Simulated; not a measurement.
# ITmO4Rb2, RPBE +U: a self-consistent calculation at fixed positions

Program: an electronic-structure code (development build), plane waves with its own PAW datasets. The cell is a known structure type with other elements put in, at an estimated volume. It was generated, and needn't be a real material.

## Input

Lengths are in Å, energies in eV and positions fractional. Keys for the starting density, mixing and convergence are left out.

```yaml
crystal:
  lattice:
    - [4.043107, 0.0, 0.0]
    - [0.0, 4.043107, 0.0]
    - [0.0, 0.0, 9.947426]
  atoms:
    - { symbol: I, position: [0.0, 0.0, 0.5] }
    - { symbol: Tm, position: [0.0, 0.0, 0.0] }
    - { symbol: O, position: [0.5, 0.0, 0.862] }
    - { symbol: O, position: [0.0, 0.5, 0.862] }
    - { symbol: O, position: [0.5, 0.0, 0.138] }
    - { symbol: O, position: [0.0, 0.5, 0.138] }
    - { symbol: Rb, position: [0.5, 0.5, 0.7423] }
    - { symbol: Rb, position: [0.5, 0.5, 0.2577] }
kpoints:
  mp_grid: { grid: [5, 5, 2], shift: [0.5, 0.5, 0.5] }
magnetization:
  spin_polarized: true
scf:
  occupations: { method: cold, width: 0.0315 }
hamiltonian:
  pseudopotentials: { kind: paw }
  xc: rpbe
  hubbard:
    projectors: all-electron-ortho-atomic
    sites: [{ species: Tm, l: f, u_eff: 2.33 }]
    double_counting: amf
basis:
  ecutwfc: 420
```

## Result

- Free energy: -29268.0865 eV per cell, -3658.5108 eV per atom (its zero depends on the PAW datasets)
- Energy extrapolated to zero smearing: -29268.0864 eV per cell
- Valence electrons: 82
- k-points at the start of the run: 25 (the crystal's symmetry wasn't imposed)
- Spin: collinear
- Total spin moment of the cell: about 6.0 μB

Electrons near each atom are the smooth valence density's integral over a sphere (radii in Å: I 1.40, Tm 1.40, O 0.95, Rb 1.40). The spheres may overlap, only waves up to 11 Å⁻¹ are summed, and the values aren't ionic charges. The spin moments are the program's own, from other spheres that don't overlap.

| Atom | Electrons | Spin moment, μB |
|---|---|---|
| I 1 | 15.06 | 0.45 |
| Tm 2 | 20.60 | 1.90 |
| O 3 | 5.47 | 0.82 |
| O 4 | 5.48 | 0.82 |
| O 5 | 5.47 | 0.82 |
| O 6 | 5.48 | 0.82 |
| Rb 7 | 7.69 | 0.10 |
| Rb 8 | 7.69 | 0.10 |

Eigenvalues of the Hubbard occupation matrices (spin up; spin down):

- Tm 2 4f: 1.00 1.00 1.00 1.00 1.00 1.00 1.00; 0.02 0.12 0.98 0.98 0.99 1.00 1.00

Long-wave Fourier components of the smooth valence density, as its integral over the cell times exp(-iG·r), in electrons:

| h k l | d, Å | Re | Im |
|---|---|---|---|
| 0 0 1 | 9.947 | 20.2 | 0.00 |
| 0 0 2 | 4.974 | 16.4 | 0.00 |
| 0 1 0 | 4.043 | 19.2 | 0.00 |
| 1 0 0 | 4.043 | 19.2 | 0.00 |
| 0 1 1 | 3.745 | 6.04 | 0.00 |
| 0 1 -1 | 3.745 | 6.04 | 0.00 |
| 1 0 1 | 3.745 | 6.05 | 0.00 |
| 1 0 -1 | 3.745 | 6.05 | 0.00 |
| 0 0 3 | 3.316 | -9.25 | 0.00 |
| 0 1 2 | 3.137 | 35.3 | 0.00 |
| 0 1 -2 | 3.137 | 35.3 | 0.00 |
| 1 0 2 | 3.137 | 35.3 | 0.00 |
| 1 0 -2 | 3.137 | 35.3 | 0.00 |
| 1 1 0 | 2.859 | 15.4 | 0.00 |

This state isn't known to be the ground state. An open f shell has many self-consistent states, and a run often ends in a higher one.
